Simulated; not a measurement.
# Eu2In4As4, PBE: a self-consistent calculation at fixed positions

Program: an electronic-structure code (development build), plane waves with its own PAW datasets. The cell is strained, with displaced atoms. It was generated, and needn't be a real material.

## Input

Lengths are in Å, energies in eV and positions fractional. Keys for the starting density, mixing and convergence are left out.

```yaml
crystal:
  lattice:
    - [6.056472, 3.622187, -0.103271]
    - [-2.072079, 3.714428, -0.008021]
    - [-0.072847, -2.537688, 8.832897]
  atoms:
    - { symbol: Eu, position: [0.26862, 0.778019, 0.51419] }
    - { symbol: Eu, position: [0.740853, 0.261808, 0.492924] }
    - { symbol: In, position: [0.362348, 0.047016, 0.121239] }
    - { symbol: In, position: [0.859422, 0.564881, 0.118185] }
    - { symbol: In, position: [0.140534, 0.429293, 0.873174] }
    - { symbol: In, position: [0.641764, 0.957811, 0.865714] }
    - { symbol: As, position: [0.053625, 0.127807, 0.269541] }
    - { symbol: As, position: [0.544919, 0.640303, 0.279154] }
    - { symbol: As, position: [0.45825, 0.359548, 0.725451] }
    - { symbol: As, position: [0.954869, 0.848543, 0.715991] }
kpoints:
  mp_grid: { grid: [3, 4, 2], shift: [0.5, 0.5, 0.5] }
magnetization:
  spin_polarized: true
scf:
  occupations: { method: fermi_dirac }
hamiltonian:
  pseudopotentials: { kind: paw }
  xc: pbe
basis:
  ecutwfc: 420
```

## Result

- Free energy: -59354.0801 eV per cell, -5935.4080 eV per atom (its zero depends on the PAW datasets)
- Energy extrapolated to zero smearing: -59353.9384 eV per cell
- Valence electrons: 146
- k-points at the start of the run: 12
- Spin: collinear
- Total spin moment of the cell: about 13.5 μB

Electrons near each atom are the smooth valence density's integral over a sphere (radii in Å: Eu 1.40, In 1.40, As 1.40). The spheres may overlap, only waves up to 11 Å⁻¹ are summed, and the values aren't ionic charges. The spin moments are the program's own, from other spheres that don't overlap.

| Atom | Electrons | Spin moment, μB |
|---|---|---|
| Eu 1 | 14.77 | 6.64 |
| Eu 2 | 14.76 | 6.64 |
| In 3 | 11.42 | 0.00 |
| In 4 | 11.39 | 0.00 |
| In 5 | 11.41 | 0.00 |
| In 6 | 11.45 | 0.00 |
| As 7 | 14.06 | -0.04 |
| As 8 | 14.12 | -0.04 |
| As 9 | 14.18 | -0.04 |
| As 10 | 14.10 | -0.04 |

Long-wave Fourier components of the smooth valence density, as the integral over the cell of the density times exp(-iG·r), in electrons:

| h k l | d, Å | Re | Im |
|---|---|---|---|
| 0 0 1 | 8.809 | -6.69 | 1.68 |
| 1 0 0 | 6.964 | -2.99 | -0.17 |
| 1 0 -1 | 5.945 | 2.20 | -0.38 |
| 1 0 1 | 5.081 | 3.19 | -0.72 |
| 0 0 2 | 4.404 | -21.3 | -2.58 |
| 0 1 -1 | 4.136 | -1.15 | -0.59 |
| 0 1 0 | 4.130 | 2.22 | 0.39 |
| 1 0 -2 | 4.025 | 1.90 | 2.62 |
| 1 1 -1 | 3.664 | 7.12 | 3.38 |
| 1 -1 0 | 3.566 | 3.76 | -4.17 |
| 1 1 0 | 3.538 | 9.30 | -2.93 |
| 2 0 0 | 3.482 | 9.00 | 0.03 |
| 1 0 2 | 3.479 | -3.52 | -1.62 |
| 1 -1 1 | 3.457 | 9.16 | 0.09 |

This state isn't known to be the ground state.
